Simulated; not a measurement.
# PrPd, PBE: a self-consistent calculation at fixed positions

Program: an electronic-structure code (development build), plane waves with its own PAW datasets. The cell is a known structure type with other elements put in, then strained and with its atoms displaced. It was generated, and needn't be a real material.

## Input

Lengths are in Å, energies in eV and positions fractional. Keys for the starting density, mixing and convergence are left out.

```yaml
crystal:
  lattice:
    - [3.608579, 0.044566, -0.013828]
    - [0.044566, 3.683854, 0.010394]
    - [-0.013828, 0.010394, 3.632515]
  atoms:
    - { symbol: Pr, position: [0.502601, 0.503187, 0.501951] }
    - { symbol: Pd, position: [0.003946, 0.997876, 0.000321] }
kpoints:
  mp_grid: { grid: [5, 5, 5], shift: [0.0, 0.0, 0.5] }
magnetization:
  spin_polarized: false
scf:
  occupations: { method: fermi_dirac }
  lower_state_search: "off"
hamiltonian:
  pseudopotentials: { kind: paw }
  xc: pbe
basis:
  ecutwfc: 420
```

## Result

- Free energy: -13908.2513 eV per cell, -6954.1257 eV per atom (its zero depends on the PAW datasets)
- Energy extrapolated to zero smearing: -13908.0199 eV per cell
- Valence electrons: 31
- k-points at the start of the run: 63
- Spin: not polarised

Electrons near each atom are the smooth valence density's integral over a sphere (radii in Å: Pr 1.40, Pd 1.40). The spheres may overlap, only waves up to 11 Å⁻¹ are summed, and the values aren't ionic charges.

| Atom | Electrons |
|---|---|
| Pr 1 | 10.41 |
| Pd 2 | 17.23 |

Long-wave Fourier components of the smooth valence density, as its integral over the cell times exp(-iG·r), in electrons:

| h k l | d, Å | Re | Im |
|---|---|---|---|
| 0 1 0 | 3.683 | 6.26 | 0.33 |
| 0 0 1 | 3.632 | 6.26 | 0.06 |
| 1 0 0 | 3.608 | 6.26 | -0.21 |
| 1 1 0 | 2.609 | 14.7 | -0.28 |
| 0 1 1 | 2.594 | 14.6 | -0.03 |
| 0 1 -1 | 2.579 | 14.5 | 0.12 |
| 1 0 -1 | 2.570 | 14.5 | -0.25 |
| 1 0 1 | 2.550 | 14.3 | -0.39 |
| 1 -1 0 | 2.546 | 14.3 | -0.37 |
| 1 1 -1 | 2.121 | 5.02 | 0.00 |
| 1 1 1 | 2.118 | 5.02 | 0.04 |
| 1 -1 -1 | 2.094 | 4.97 | -0.33 |
| 1 -1 1 | 2.076 | 4.94 | -0.29 |
| 0 2 0 | 1.841 | 8.25 | 0.10 |

This state isn't known to be the ground state.
